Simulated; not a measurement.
# Nb2ZnSr3O9, r2SCAN: a self-consistent calculation at fixed positions

Program: an electronic-structure code (development build), plane waves with its own PAW datasets. The cell is a known structure type with other elements put in, at an estimated volume. It was generated, and needn't be a real material.

## Input

Lengths are in Å, energies in eV and positions fractional. Keys for the starting density, mixing and convergence are left out.

```yaml
crystal:
  lattice:
    - [2.80397, 4.856606, 0.0]
    - [-2.80396, 4.856606, 0.0]
    - [0.0, 0.0, 6.892271]
  atoms:
    - { symbol: Nb, position: [0.3333, 0.3334, 0.174] }
    - { symbol: Nb, position: [0.6667, 0.6666, 0.826] }
    - { symbol: Zn, position: [0.0, 0.0, 0.5] }
    - { symbol: Sr, position: [0.0, 0.0, 0.0] }
    - { symbol: Sr, position: [0.3333, 0.3334, 0.6659] }
    - { symbol: Sr, position: [0.6667, 0.6666, 0.3341] }
    - { symbol: O, position: [0.5, 0.5, 0.0] }
    - { symbol: O, position: [0.0, 0.5, 0.0] }
    - { symbol: O, position: [0.5, 0.0, 0.0] }
    - { symbol: O, position: [0.1732, 0.1732, 0.3216] }
    - { symbol: O, position: [0.6536, 0.1732, 0.3216] }
    - { symbol: O, position: [0.1732, 0.6536, 0.3216] }
    - { symbol: O, position: [0.3464, 0.8268, 0.6784] }
    - { symbol: O, position: [0.8268, 0.8268, 0.6784] }
    - { symbol: O, position: [0.8268, 0.3464, 0.6784] }
kpoints:
  mp_grid: { grid: [4, 4, 3], shift: [0.0, 0.0, 0.5] }
magnetization:
  spin_polarized: false
scf:
  occupations: { method: fermi_dirac }
  lower_state_search: "off"
hamiltonian:
  pseudopotentials: { kind: paw }
  xc: r2scan
basis:
  ecutwfc: 500
```

## Result

- Free energy: -28256.6734 eV per cell, -1883.7782 eV per atom (its zero depends on the PAW datasets)
- Energy extrapolated to zero smearing: -28256.6734 eV per cell
- Valence electrons: 122
- k-points at the start of the run: 17
- Spin: not polarised

Electrons near each atom are the smooth valence density's integral over a sphere (radii in Å: Nb 1.40, Zn 1.40, Sr 1.40, O 0.95). The spheres may overlap, only waves up to 11 Å⁻¹ are summed, and the values aren't ionic charges.

| Atom | Electrons |
|---|---|
| Nb 1 | 12.63 |
| Nb 2 | 12.63 |
| Zn 3 | 11.64 |
| Sr 4 | 8.02 |
| Sr 5 | 7.99 |
| Sr 6 | 7.99 |
| O 7 | 5.84 |
| O 8 | 5.84 |
| O 9 | 5.84 |
| O 10 | 5.82 |
| O 11 | 5.82 |
| O 12 | 5.82 |
| O 13 | 5.82 |
| O 14 | 5.82 |
| O 15 | 5.82 |

Long-wave Fourier components of the smooth valence density, as its integral over the cell times exp(-iG·r), in electrons:

| h k l | d, Å | Re | Im |
|---|---|---|---|
| 0 0 1 | 6.892 | 1.38 | 0.00 |
| 1 0 0 | 4.857 | -0.96 | 0.00 |
| 1 1 0 | 4.857 | -0.96 | 0.00 |
| 0 1 0 | 4.857 | -0.98 | 0.00 |
| 1 0 1 | 3.970 | -23.9 | 0.00 |
| 1 0 -1 | 3.970 | 1.78 | 0.00 |
| 1 1 1 | 3.970 | 1.78 | 0.00 |
| 1 1 -1 | 3.970 | -23.9 | 0.00 |
| 0 1 1 | 3.970 | -23.9 | 0.00 |
| 0 1 -1 | 3.970 | 1.78 | 0.00 |
| 0 0 2 | 3.446 | -3.34 | 0.00 |
| 1 0 2 | 2.811 | 3.15 | 0.00 |
| 1 0 -2 | 2.811 | 20.4 | 0.00 |
| 1 1 2 | 2.811 | 20.4 | 0.00 |

This state isn't known to be the ground state.
